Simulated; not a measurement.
# Mn2Ge2O6, PBE0: a self-consistent calculation at fixed positions

Program: an electronic-structure code (development build), plane waves with its own PAW datasets. The cell is a known structure type with other elements put in, then strained and with its atoms displaced. It was generated, and needn't be a real material.

## Input

Lengths are in Å, energies in eV and positions fractional. Keys for the starting density, mixing and convergence are left out.

```yaml
crystal:
  lattice:
    - [0.09478, -2.92232, 4.249281]
    - [2.35394, -1.732002, -4.252599]
    - [3.096256, 1.642633, 4.31443]
  atoms:
    - { symbol: Mn, position: [0.664915, 0.3115, 0.071872] }
    - { symbol: Mn, position: [0.369233, 0.642236, 0.949377] }
    - { symbol: Ge, position: [0.857397, 0.182259, 0.487432] }
    - { symbol: Ge, position: [0.193, 0.909395, 0.548236] }
    - { symbol: O, position: [0.040658, 0.578009, 0.753893] }
    - { symbol: O, position: [0.490487, 0.246301, 0.713332] }
    - { symbol: O, position: [0.763821, 0.955033, 0.736496] }
    - { symbol: O, position: [0.949028, 0.448605, 0.221843] }
    - { symbol: O, position: [0.59888, 0.802936, 0.233371] }
    - { symbol: O, position: [0.211223, 0.026429, 0.246635] }
kpoints:
  mp_grid: { grid: [3, 3, 2], shift: [0, 0, 0] }
magnetization:
  spin_polarized: false
scf:
  occupations: { method: fermi_dirac, width: 0.1024 }
hamiltonian:
  pseudopotentials: { kind: paw }
  xc: pbe0
basis:
  ecutwfc: 420
```

## Result

The hybrid ran on the mesh above. Its free energy and density were then corrected to a 4×4×4 mesh, by adding the change that a PBE run showed between the two meshes.

- Free energy: -19783.7507 eV per cell, -1978.3751 eV per atom (its zero depends on the PAW datasets)
- Valence electrons: 94
- k-points at the start of the run: 10
- Spin: not polarised

Electrons near each atom are the smooth valence density's integral over a sphere (radii in Å: Mn 1.40, Ge 1.40, O 0.95). The spheres may overlap, only waves up to 11 Å⁻¹ are summed, and the values aren't ionic charges.

| Atom | Electrons |
|---|---|
| Mn 1 | 15.08 |
| Mn 2 | 14.70 |
| Ge 3 | 13.91 |
| Ge 4 | 13.34 |
| O 5 | 5.65 |
| O 6 | 5.85 |
| O 7 | 5.75 |
| O 8 | 5.77 |
| O 9 | 5.68 |
| O 10 | 5.73 |

Long-wave Fourier components of the smooth valence density, as its integral over the cell times exp(-iG·r), in electrons:

| h k l | d, Å | Re | Im |
|---|---|---|---|
| 0 0 1 | 4.598 | 0.95 | 0.85 |
| 1 0 0 | 4.278 | -1.42 | 3.02 |
| 0 1 0 | 4.273 | 4.07 | -4.65 |
| 1 -1 1 | 4.268 | -4.39 | 5.37 |
| 0 1 -1 | 3.820 | -18.3 | 3.94 |
| 1 0 1 | 3.810 | -14.5 | 1.43 |
| 1 -1 0 | 3.671 | -20.0 | 0.17 |
| 1 -1 2 | 2.771 | -25.5 | 9.42 |
| 1 0 -1 | 2.722 | -23.6 | 2.50 |
| 0 1 1 | 2.716 | -26.4 | 4.19 |
| 1 1 0 | 2.630 | 24.1 | -4.75 |
| 1 -2 1 | 2.578 | 22.3 | -4.10 |
| 2 -1 1 | 2.577 | 21.5 | -9.61 |
| 0 1 -2 | 2.377 | 8.81 | -0.33 |

This state isn't known to be the ground state.
